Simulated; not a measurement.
# SrFe2As2, PBE: a self-consistent calculation at fixed positions

Program: an electronic-structure code (development build), plane waves with its own PAW datasets. The cell matches entry 9016523 of the Crystallography Open Database, at 0.983 times its volume per atom.

## Input

Lengths are in Å, energies in eV and positions fractional. Keys for the starting density, mixing and convergence are left out.

```yaml
crystal:
  lattice:
    - [-2.773071, 2.742846, 0.0]
    - [0.0, 2.742846, 6.112806]
    - [2.773071, 2.742846, 0.0]
  atoms:
    - { symbol: Sr, position: [0.0, 0.0, 0.0] }
    - { symbol: Fe, position: [0.75, 0.5, 0.25] }
    - { symbol: Fe, position: [0.25, 0.5, 0.75] }
    - { symbol: As, position: [0.6388, 0.7224, 0.6388] }
    - { symbol: As, position: [0.3612, 0.2776, 0.3612] }
kpoints:
  mp_grid: { grid: [5, 3, 5], shift: [0.5, 0.5, 0.5] }
magnetization:
  spin_polarized: false
scf:
  occupations: { method: fermi_dirac }
  lower_state_search: "off"
hamiltonian:
  pseudopotentials: { kind: paw }
  xc: pbe
basis:
  ecutwfc: 420
```

## Result

- Free energy: -22220.0253 eV per cell, -4444.0051 eV per atom (its zero depends on the PAW datasets)
- Energy extrapolated to zero smearing: -22219.9419 eV per cell
- Valence electrons: 72
- k-points at the start of the run: 24
- Spin: not polarised

Electrons near each atom are the smooth valence density's integral over a sphere (radii in Å: Sr 1.40, Fe 1.40, As 1.40). The spheres may overlap, only waves up to 11 Å⁻¹ are summed, and the values aren't ionic charges.

| Atom | Electrons |
|---|---|
| Sr 1 | 8.08 |
| Fe 2 | 15.93 |
| Fe 3 | 15.93 |
| As 4 | 14.40 |
| As 5 | 14.40 |

Long-wave Fourier components of the smooth valence density, as its integral over the cell times exp(-iG·r), in electrons:

| h k l | d, Å | Re | Im |
|---|---|---|---|
| 0 1 0 | 6.113 | -26.1 | 0.00 |
| 0 0 1 | 3.716 | -8.89 | 0.00 |
| 0 1 1 | 3.716 | -8.89 | 0.00 |
| 1 0 0 | 3.716 | -8.89 | 0.00 |
| 1 1 0 | 3.716 | -8.89 | 0.00 |
| 0 2 0 | 3.056 | 8.57 | 0.00 |
| 0 1 -1 | 2.818 | 20.9 | 0.00 |
| 0 2 1 | 2.818 | 20.9 | 0.00 |
| 1 2 0 | 2.818 | 20.9 | 0.00 |
| 1 -1 0 | 2.818 | 20.9 | 0.00 |
| 1 0 -1 | 2.773 | 1.45 | 0.00 |
| 1 1 1 | 2.743 | 1.39 | 0.00 |
| 1 1 -1 | 2.525 | 21.1 | 0.00 |
| 1 -1 -1 | 2.525 | 21.1 | 0.00 |

This state isn't known to be the ground state.
